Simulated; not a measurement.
# Rh3BLu, PBE: a self-consistent calculation at fixed positions

Program: an electronic-structure code (development build), plane waves with its own PAW datasets. The cell is strained, with displaced atoms. It was generated, and needn't be a real material.

## Input

Lengths are in Å, energies in eV and positions fractional. Keys for the starting density, mixing and convergence are left out.

```yaml
crystal:
  lattice:
    - [4.106953, -0.015089, 0.083346]
    - [-0.015089, 4.155653, 0.042475]
    - [0.083346, 0.042475, 4.273951]
  atoms:
    - { symbol: Rh, position: [0.005444, 0.531591, 0.517843] }
    - { symbol: Rh, position: [0.489713, 0.971108, 0.47007] }
    - { symbol: Rh, position: [0.551739, 0.508386, 0.014723] }
    - { symbol: B, position: [0.51551, 0.508793, 0.48502] }
    - { symbol: Lu, position: [0.972717, 0.952541, 0.984491] }
kpoints:
  mp_grid: { grid: [5, 4, 4], shift: [0.5, 0.5, 0.5] }
magnetization:
  spin_polarized: false
scf:
  occupations: { method: fermi_dirac }
  lower_state_search: "off"
hamiltonian:
  pseudopotentials: { kind: paw }
  xc: pbe
basis:
  ecutwfc: 420
```

## Result

- Free energy: -34099.8993 eV per cell, -6819.9799 eV per atom (its zero depends on the PAW datasets)
- Energy extrapolated to zero smearing: -34099.8434 eV per cell
- Valence electrons: 79
- k-points at the start of the run: 40
- Spin: not polarised

Electrons near each atom are the smooth valence density's integral over a sphere (radii in Å: Rh 1.40, B 1.15, Lu 1.40). The spheres may overlap, only waves up to 11 Å⁻¹ are summed, and the values aren't ionic charges.

| Atom | Electrons |
|---|---|
| Rh 1 | 16.58 |
| Rh 2 | 16.56 |
| Rh 3 | 16.54 |
| B 4 | 3.57 |
| Lu 5 | 23.12 |

Long-wave Fourier components of the smooth valence density, as its integral over the cell times exp(-iG·r), in electrons:

| h k l | d, Å | Re | Im |
|---|---|---|---|
| 0 0 1 | 4.271 | 5.07 | -0.47 |
| 0 1 0 | 4.155 | 4.08 | 11.8 |
| 1 0 0 | 4.104 | 5.34 | 6.54 |
| 1 0 1 | 3.020 | 7.92 | 13.3 |
| 0 1 1 | 3.009 | 6.81 | 1.10 |
| 0 1 -1 | 2.948 | 7.38 | 1.91 |
| 1 -1 0 | 2.932 | 7.46 | -5.51 |
| 1 1 0 | 2.909 | 5.72 | 3.43 |
| 1 0 -1 | 2.902 | 7.85 | 1.30 |
| 1 1 1 | 2.453 | 35.7 | 4.87 |
| 1 -1 1 | 2.433 | 39.4 | -2.57 |
| 1 -1 -1 | 2.401 | 38.3 | -4.93 |
| 1 1 -1 | 2.358 | 37.3 | 2.68 |
| 0 0 2 | 2.135 | 34.9 | 2.41 |

This state isn't known to be the ground state.
